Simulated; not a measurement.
# AgMgSb, a composed functional: a self-consistent calculation at fixed positions

Program: an electronic-structure code (development build), plane waves with its own PAW datasets. The cell matches entry 1543079 of the Crystallography Open Database, at 0.997 times its volume per atom.

## Input

Lengths are in Å, energies in eV and positions fractional. Keys for the starting density, mixing and convergence are left out.

```yaml
crystal:
  lattice:
    - [0.0, 3.346731, 3.346731]
    - [3.346731, 0.0, 3.346731]
    - [3.346731, 3.346731, 0.0]
  atoms:
    - { symbol: Ag, position: [0.25, 0.25, 0.25] }
    - { symbol: Mg, position: [0.5, 0.5, 0.5] }
    - { symbol: Sb, position: [0.0, 0.0, 0.0] }
kpoints:
  mp_grid: { grid: [5, 5, 5], shift: [0.0, 0.0, 0.0] }
magnetization:
  spin_polarized: false
scf:
  occupations: { method: fermi_dirac, width: 0.0617 }
  lower_state_search: "off"
hamiltonian:
  pseudopotentials: { kind: paw }
  xc: { exchange: pbe, correlation: lyp }
basis:
  ecutwfc: 420
```

## Result

- Free energy: -15993.3254 eV per cell, -5331.1085 eV per atom (its zero depends on the PAW datasets)
- Energy extrapolated to zero smearing: -15993.3202 eV per cell
- Valence electrons: 44
- k-points at the start of the run: 10
- Spin: not polarised

Electrons near each atom are the smooth valence density's integral over a sphere (radii in Å: Ag 1.40, Mg 1.40, Sb 1.40). The spheres may overlap, only waves up to 11 Å⁻¹ are summed, and the values aren't ionic charges.

| Atom | Electrons |
|---|---|
| Ag 1 | 18.14 |
| Mg 2 | 8.77 |
| Sb 3 | 13.12 |

Long-wave Fourier components of the smooth valence density, as the integral over the cell of the density times exp(-iG·r), in electrons:

| h k l | d, Å | Re | Im |
|---|---|---|---|
| 0 0 1 | 3.865 | 2.89 | -14.7 |
| 0 1 0 | 3.865 | 2.89 | -14.7 |
| 1 0 0 | 3.865 | 2.89 | -14.7 |
| 1 1 1 | 3.865 | 2.89 | 14.7 |
| 0 1 1 | 3.347 | 3.48 | 0.00 |
| 1 0 1 | 3.347 | 3.48 | 0.00 |
| 1 1 0 | 3.347 | 3.48 | 0.00 |
| 0 1 -1 | 2.366 | 23.5 | 0.00 |
| 1 0 -1 | 2.366 | 23.5 | 0.00 |
| 1 1 2 | 2.366 | 23.5 | 0.00 |
| 1 -1 0 | 2.366 | 23.5 | 0.00 |
| 1 2 1 | 2.366 | 23.5 | 0.00 |
| 2 1 1 | 2.366 | 23.5 | 0.00 |
| 0 1 2 | 2.018 | 0.09 | 8.37 |

This state isn't known to be the ground state.
